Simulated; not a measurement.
# Y4Ru8Ge8, BLYP: a self-consistent calculation at fixed positions

Program: an electronic-structure code (development build), plane waves with its own PAW datasets. The cell is strained, with displaced atoms. It was generated, and needn't be a real material.

## Input

Lengths are in Å, energies in eV and positions fractional. Keys for the starting density, mixing and convergence are left out.

```yaml
crystal:
  lattice:
    - [2.03997, 6.261893, 4.840019]
    - [6.563323, -2.283185, 4.901974]
    - [2.248403, 2.165695, -5.030556]
  atoms:
    - { symbol: "Y", position: [0.999982, 0.994626, 0.986311] }
    - { symbol: "Y", position: [0.006881, 0.49428, 0.497589] }
    - { symbol: "Y", position: [0.498769, 0.254149, 0.77811] }
    - { symbol: "Y", position: [0.478255, 0.760956, 0.256562] }
    - { symbol: Ru, position: [0.394423, 0.436141, 0.332658] }
    - { symbol: Ru, position: [0.404968, 0.925102, 0.827278] }
    - { symbol: Ru, position: [0.880451, 0.189936, 0.570251] }
    - { symbol: Ru, position: [0.892301, 0.690216, 0.061927] }
    - { symbol: Ru, position: [0.134239, 0.315939, 0.929313] }
    - { symbol: Ru, position: [0.136236, 0.80086, 0.420579] }
    - { symbol: Ru, position: [0.651497, 0.048657, 0.175958] }
    - { symbol: Ru, position: [0.623457, 0.574453, 0.678092] }
    - { symbol: Ge, position: [0.171373, 0.111024, 0.569881] }
    - { symbol: Ge, position: [0.176145, 0.593153, 0.02862] }
    - { symbol: Ge, position: [0.672887, 0.342807, 0.328419] }
    - { symbol: Ge, position: [0.698849, 0.833648, 0.783671] }
    - { symbol: Ge, position: [0.314041, 0.17575, 0.208031] }
    - { symbol: Ge, position: [0.311803, 0.656997, 0.699692] }
    - { symbol: Ge, position: [0.831537, 0.388215, 0.970269] }
    - { symbol: Ge, position: [0.827275, 0.914459, 0.464254] }
kpoints:
  mp_grid: { grid: [3, 3, 3], shift: [0.5, 0.5, 0.5] }
magnetization:
  spin_polarized: false
scf:
  occupations: { method: fermi_dirac, width: 0.0152 }
  lower_state_search: "off"
hamiltonian:
  pseudopotentials: { kind: paw }
  xc: blyp
basis:
  ecutwfc: 420
```

## Result

- Free energy: -97034.3937 eV per cell, -4851.7197 eV per atom (its zero depends on the PAW datasets)
- Energy extrapolated to zero smearing: -97034.3911 eV per cell
- Valence electrons: 284
- k-points at the start of the run: 14
- Spin: not polarised

Electrons near each atom are the smooth valence density's integral over a sphere (radii in Å: Y 1.40, Ru 1.40, Ge 1.40). The spheres may overlap, only waves up to 11 Å⁻¹ are summed, and the values aren't ionic charges.

| Atom | Electrons |
|---|---|
| Y 1 | 8.79 |
| Y 2 | 8.80 |
| Y 3 | 8.74 |
| Y 4 | 8.76 |
| Ru 5 | 15.53 |
| Ru 6 | 15.31 |
| Ru 7 | 15.48 |
| Ru 8 | 15.41 |
| Ru 9 | 15.50 |
| Ru 10 | 15.35 |
| Ru 11 | 15.31 |
| Ru 12 | 15.34 |
| Ge 13 | 13.52 |
| Ge 14 | 13.64 |
| Ge 15 | 13.81 |
| Ge 16 | 13.62 |
| Ge 17 | 13.31 |
| Ge 18 | 13.50 |
| Ge 19 | 13.24 |
| Ge 20 | 13.47 |

Long-wave Fourier components of the smooth valence density, as its integral over the cell times exp(-iG·r), in electrons:

| h k l | d, Å | Re | Im |
|---|---|---|---|
| 0 1 0 | 7.735 | -2.01 | 0.33 |
| 1 0 0 | 7.715 | 3.20 | -0.07 |
| 1 1 0 | 6.560 | 1.80 | 5.89 |
| 0 0 1 | 5.654 | -1.28 | 4.38 |
| 0 1 -1 | 5.296 | 5.02 | 0.56 |
| 1 1 -1 | 4.963 | -87.6 | 9.37 |
| 1 -1 0 | 4.779 | 1.08 | 8.98 |
| 1 0 -1 | 4.638 | 3.56 | -2.88 |
| 1 0 1 | 4.487 | 2.86 | -1.04 |
| 0 1 1 | 4.071 | -22.4 | 1.88 |
| 1 2 0 | 3.981 | -33.5 | 1.81 |
| 2 1 0 | 3.973 | -3.74 | 4.78 |
| 1 -1 1 | 3.943 | -40.5 | 3.09 |
| 0 2 0 | 3.867 | -10.2 | 3.86 |

This state isn't known to be the ground state.
